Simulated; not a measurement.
# SrInHSi, r2SCAN: a self-consistent calculation at fixed positions

Program: an electronic-structure code (development build), plane waves with its own PAW datasets. The cell is a known structure type with other elements put in, then strained and with its atoms displaced. It was generated, and needn't be a real material.

## Input

Lengths are in Å, energies in eV and positions fractional. Keys for the starting density, mixing and convergence are left out.

```yaml
crystal:
  lattice:
    - [2.075284, 3.726188, -0.013882]
    - [-2.2423, 3.822614, -0.045616]
    - [0.037904, -0.041031, 5.2023]
  atoms:
    - { symbol: Sr, position: [0.995357, 0.00902, 0.984896] }
    - { symbol: In, position: [0.668753, 0.674582, 0.537278] }
    - { symbol: H, position: [0.677526, 0.674722, 0.902272] }
    - { symbol: Si, position: [0.329315, 0.334707, 0.449101] }
kpoints:
  mp_grid: { grid: [5, 5, 4], shift: [0.0, 0.0, 0.0] }
magnetization:
  spin_polarized: false
scf:
  occupations: { method: tetrahedron }
  lower_state_search: "off"
hamiltonian:
  pseudopotentials: { kind: paw }
  xc: r2scan
basis:
  ecutwfc: 500
```

## Result

- Free energy: -9823.3958 eV per cell, -2455.8489 eV per atom (its zero depends on the PAW datasets)
- Valence electrons: 28
- k-points at the start of the run: 51
- Spin: not polarised

Electrons near each atom are the smooth valence density's integral over a sphere (radii in Å: Sr 1.40, In 1.40, H 0.66, Si 1.40). The spheres may overlap, only waves up to 11 Å⁻¹ are summed, and the values aren't ionic charges.

| Atom | Electrons |
|---|---|
| Sr 1 | 8.00 |
| In 2 | 11.73 |
| H 3 | 0.68 |
| Si 4 | 3.37 |

Long-wave Fourier components of the smooth valence density, as its integral over the cell times exp(-iG·r), in electrons:

| h k l | d, Å | Re | Im |
|---|---|---|---|
| 0 0 1 | 5.201 | -4.85 | 2.79 |
| 0 1 0 | 3.818 | 0.30 | 6.80 |
| 1 1 0 | 3.771 | -0.71 | -6.69 |
| 1 0 0 | 3.675 | 0.07 | 7.03 |
| 0 1 -1 | 3.108 | 10.9 | -5.10 |
| 1 1 -1 | 3.076 | 6.88 | 5.28 |
| 0 1 1 | 3.049 | 6.05 | -5.79 |
| 1 1 1 | 3.031 | 11.1 | 4.05 |
| 1 0 1 | 3.008 | 6.17 | -5.27 |
| 1 0 -1 | 2.995 | 10.6 | -4.39 |
| 0 0 2 | 2.601 | 10.3 | -1.30 |
| 1 2 0 | 2.215 | 9.02 | -0.95 |
| 0 1 -2 | 2.170 | -1.26 | 2.84 |
| 1 -1 0 | 2.157 | 8.62 | 0.43 |

This state isn't known to be the ground state.
